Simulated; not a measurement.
# Ni4As4, PBE: a self-consistent calculation at fixed positions

Program: an electronic-structure code (development build), plane waves with its own PAW datasets. The cell is a known structure type with other elements put in, then strained and with its atoms displaced. It was generated, and needn't be a real material.

## Input

Lengths are in Å, energies in eV and positions fractional. Keys for the starting density, mixing and convergence are left out.

```yaml
crystal:
  lattice:
    - [5.314691, 0.018285, -0.033918]
    - [0.020254, 5.856713, -0.012667]
    - [-0.021019, -0.007087, 3.406192]
  atoms:
    - { symbol: Ni, position: [0.977517, 0.195304, 0.305654] }
    - { symbol: Ni, position: [0.033329, 0.770202, 0.685167] }
    - { symbol: Ni, position: [0.478026, 0.722425, 0.726797] }
    - { symbol: Ni, position: [0.534841, 0.323885, 0.278401] }
    - { symbol: As, position: [0.185716, 0.539783, 0.253228] }
    - { symbol: As, position: [0.821949, 0.431638, 0.792573] }
    - { symbol: As, position: [0.304195, 0.081492, 0.713306] }
    - { symbol: As, position: [0.686157, 0.91709, 0.244466] }
kpoints:
  mp_grid: { grid: [4, 3, 5], shift: [0.0, 0.0, 0.0] }
magnetization:
  spin_polarized: false
scf:
  occupations: { method: fermi_dirac }
  lower_state_search: "off"
hamiltonian:
  pseudopotentials: { kind: paw }
  xc: pbe
basis:
  ecutwfc: 420
```

## Result

- Free energy: -42783.7838 eV per cell, -5347.9730 eV per atom (its zero depends on the PAW datasets)
- Energy extrapolated to zero smearing: -42783.7136 eV per cell
- Valence electrons: 132
- k-points at the start of the run: 31
- Spin: not polarised

Electrons near each atom are the smooth valence density's integral over a sphere (radii in Å: Ni 1.38, As 1.40). The spheres may overlap, only waves up to 11 Å⁻¹ are summed, and the values aren't ionic charges.

| Atom | Electrons |
|---|---|
| Ni 1 | 18.26 |
| Ni 2 | 18.20 |
| Ni 3 | 18.11 |
| Ni 4 | 18.09 |
| As 5 | 14.65 |
| As 6 | 14.51 |
| As 7 | 14.36 |
| As 8 | 14.34 |

Long-wave Fourier components of the smooth valence density, as the integral over the cell of the density times exp(-iG·r), in electrons:

| h k l | d, Å | Re | Im |
|---|---|---|---|
| 0 1 0 | 5.857 | -4.43 | 0.21 |
| 1 0 0 | 5.314 | 1.37 | -0.34 |
| 1 1 0 | 3.949 | 6.24 | -2.54 |
| 1 -1 0 | 3.922 | -6.69 | 2.10 |
| 0 0 1 | 3.406 | -14.8 | -0.90 |
| 0 1 -1 | 2.950 | 28.5 | -2.31 |
| 0 1 1 | 2.939 | -37.8 | 1.08 |
| 0 2 0 | 2.928 | -19.0 | 3.89 |
| 1 0 -1 | 2.884 | -13.4 | 4.92 |
| 1 0 1 | 2.851 | 5.60 | 5.30 |
| 2 0 0 | 2.657 | 22.2 | -3.82 |
| 1 1 -1 | 2.595 | -33.4 | 2.07 |
| 1 -1 -1 | 2.580 | -32.0 | 8.51 |
| 1 2 0 | 2.572 | -25.5 | -10.7 |

This state isn't known to be the ground state. Spin polarisation was switched off, and a magnetic state may lie much lower.
